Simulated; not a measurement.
# Sb4Zr4Pd4, a composed functional: a self-consistent calculation at fixed positions

Program: an electronic-structure code (development build), plane waves with its own PAW datasets. The cell matches entry 1526315 of the Crystallography Open Database, at 1.004 times its volume per atom.

## Input

Lengths are in Å, energies in eV and positions fractional. Keys for the starting density, mixing and convergence are left out.

```yaml
crystal:
  lattice:
    - [6.823846, 0.0, 0.0]
    - [0.0, 4.295197, 0.0]
    - [0.0, 0.0, 7.881372]
  atoms:
    - { symbol: Sb, position: [0.2584, 0.25, 0.109] }
    - { symbol: Sb, position: [0.2416, 0.75, 0.609] }
    - { symbol: Sb, position: [0.7584, 0.25, 0.391] }
    - { symbol: Sb, position: [0.7416, 0.75, 0.891] }
    - { symbol: Zr, position: [0.5201, 0.25, 0.6983] }
    - { symbol: Zr, position: [0.9799, 0.75, 0.1983] }
    - { symbol: Zr, position: [0.0201, 0.25, 0.8017] }
    - { symbol: Zr, position: [0.4799, 0.75, 0.3017] }
    - { symbol: Pd, position: [0.6549, 0.25, 0.068] }
    - { symbol: Pd, position: [0.8451, 0.75, 0.568] }
    - { symbol: Pd, position: [0.1549, 0.25, 0.432] }
    - { symbol: Pd, position: [0.3451, 0.75, 0.932] }
kpoints:
  mp_grid: { grid: [3, 4, 3], shift: [0.5, 0.0, 0.0] }
magnetization:
  spin_polarized: false
scf:
  occupations: { method: fermi_dirac, width: 0.118 }
  lower_state_search: "off"
hamiltonian:
  pseudopotentials: { kind: paw }
  xc: { exchange: r2scan, correlation: pbe }
basis:
  ecutwfc: 500
```

## Result

- Free energy: -70724.0596 eV per cell, -5893.6716 eV per atom (its zero depends on the PAW datasets)
- Energy extrapolated to zero smearing: -70723.9303 eV per cell
- Valence electrons: 180
- k-points at the start of the run: 12
- Spin: not polarised

Electrons near each atom are the smooth valence density's integral over a sphere (radii in Å: Sb 1.40, Zr 1.40, Pd 1.40). The spheres may overlap, only waves up to 11 Å⁻¹ are summed, and the values aren't ionic charges.

| Atom | Electrons |
|---|---|
| Sb 1 | 13.46 |
| Sb 2 | 13.46 |
| Sb 3 | 13.46 |
| Sb 4 | 13.46 |
| Zr 5 | 9.95 |
| Zr 6 | 9.95 |
| Zr 7 | 9.95 |
| Zr 8 | 9.95 |
| Pd 9 | 17.55 |
| Pd 10 | 17.55 |
| Pd 11 | 17.55 |
| Pd 12 | 17.55 |

Long-wave Fourier components of the smooth valence density, as its integral over the cell times exp(-iG·r), in electrons:

| h k l | d, Å | Re | Im |
|---|---|---|---|
| 1 0 1 | 5.159 | -21.9 | 0.00 |
| 1 0 -1 | 5.159 | -21.9 | 0.00 |
| 0 0 2 | 3.941 | 20.6 | 0.00 |
| 0 1 1 | 3.772 | -21.0 | 0.00 |
| 0 1 -1 | 3.772 | 21.0 | 0.00 |
| 1 0 2 | 3.413 | -4.35 | 0.00 |
| 1 0 -2 | 3.413 | 4.35 | 0.00 |
| 2 0 0 | 3.412 | -31.9 | 0.00 |
| 1 1 1 | 3.301 | 7.04 | 0.00 |
| 1 1 -1 | 3.301 | 7.04 | 0.00 |
| 1 -1 1 | 3.301 | -7.04 | 0.00 |
| 1 -1 -1 | 3.301 | -7.04 | 0.00 |
| 2 0 1 | 3.131 | -10.4 | 0.00 |
| 2 0 -1 | 3.131 | 10.4 | 0.00 |

This state isn't known to be the ground state.
